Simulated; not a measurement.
# SnKRb2F6, revPBE: a self-consistent calculation at fixed positions

Program: an electronic-structure code (development build), plane waves with its own PAW datasets. The cell is a known structure type with other elements put in, then strained and with its atoms displaced. It was generated, and needn't be a real material.

## Input

Lengths are in Å, energies in eV and positions fractional. Keys for the starting density, mixing and convergence are left out.

```yaml
crystal:
  lattice:
    - [0.056288, 6.306568, -0.137748]
    - [6.295608, 0.056288, -0.147216]
    - [3.280275, 3.279045, -4.816365]
  atoms:
    - { symbol: Sn, position: [0.995406, 0.990018, 0.000213] }
    - { symbol: K, position: [0.513055, 0.518798, 0.014096] }
    - { symbol: Rb, position: [0.809842, 0.2946, 0.455661] }
    - { symbol: Rb, position: [0.227038, 0.76836, 0.496902] }
    - { symbol: F, position: [0.269866, 0.823726, 0.982211] }
    - { symbol: F, position: [0.810398, 0.69048, 0.039494] }
    - { symbol: F, position: [0.688817, 0.194876, 0.056537] }
    - { symbol: F, position: [0.210643, 0.271109, 0.975433] }
    - { symbol: F, position: [0.190676, 0.193376, 0.618305] }
    - { symbol: F, position: [0.753863, 0.706202, 0.457588] }
kpoints:
  mp_grid: { grid: [4, 4, 4], shift: [0.0, 0.0, 0.0] }
magnetization:
  spin_polarized: false
scf:
  occupations: { method: tetrahedron }
  lower_state_search: "off"
hamiltonian:
  pseudopotentials: { kind: paw }
  xc: revpbe
basis:
  ecutwfc: 420
```

## Result

- Free energy: -18981.6990 eV per cell, -1898.1699 eV per atom (its zero depends on the PAW datasets)
- Valence electrons: 83
- k-points at the start of the run: 36
- Spin: not polarised

Electrons near each atom are the smooth valence density's integral over a sphere (radii in Å: Sn 1.40, K 1.40, Rb 1.40, F 0.96). The spheres may overlap, only waves up to 11 Å⁻¹ are summed, and the values aren't ionic charges.

| Atom | Electrons |
|---|---|
| Sn 1 | 12.94 |
| K 2 | 8.00 |
| Rb 3 | 7.49 |
| Rb 4 | 7.46 |
| F 5 | 6.76 |
| F 6 | 6.76 |
| F 7 | 6.70 |
| F 8 | 6.70 |
| F 9 | 6.84 |
| F 10 | 6.71 |

Long-wave Fourier components of the smooth valence density, as its integral over the cell times exp(-iG·r), in electrons:

| h k l | d, Å | Re | Im |
|---|---|---|---|
| 0 1 1 | 5.329 | 10.9 | 1.98 |
| 1 0 1 | 5.328 | 12.6 | 0.39 |
| 1 0 0 | 5.124 | 10.6 | 0.40 |
| 0 1 0 | 5.111 | 5.26 | 1.16 |
| 0 0 1 | 4.667 | 19.4 | -1.98 |
| 1 1 1 | 4.489 | 16.3 | 3.43 |
| 1 -1 0 | 4.416 | 15.7 | -7.18 |
| 1 1 2 | 3.341 | 15.8 | -3.16 |
| 1 -1 -1 | 3.211 | 13.2 | -5.95 |
| 1 -1 1 | 3.204 | 10.1 | 2.87 |
| 2 0 1 | 3.151 | 14.5 | -0.38 |
| 0 2 1 | 3.145 | 11.6 | 1.26 |
| 1 1 0 | 3.139 | 9.40 | -7.97 |
| 0 1 2 | 2.840 | -3.36 | 3.65 |

This state isn't known to be the ground state.
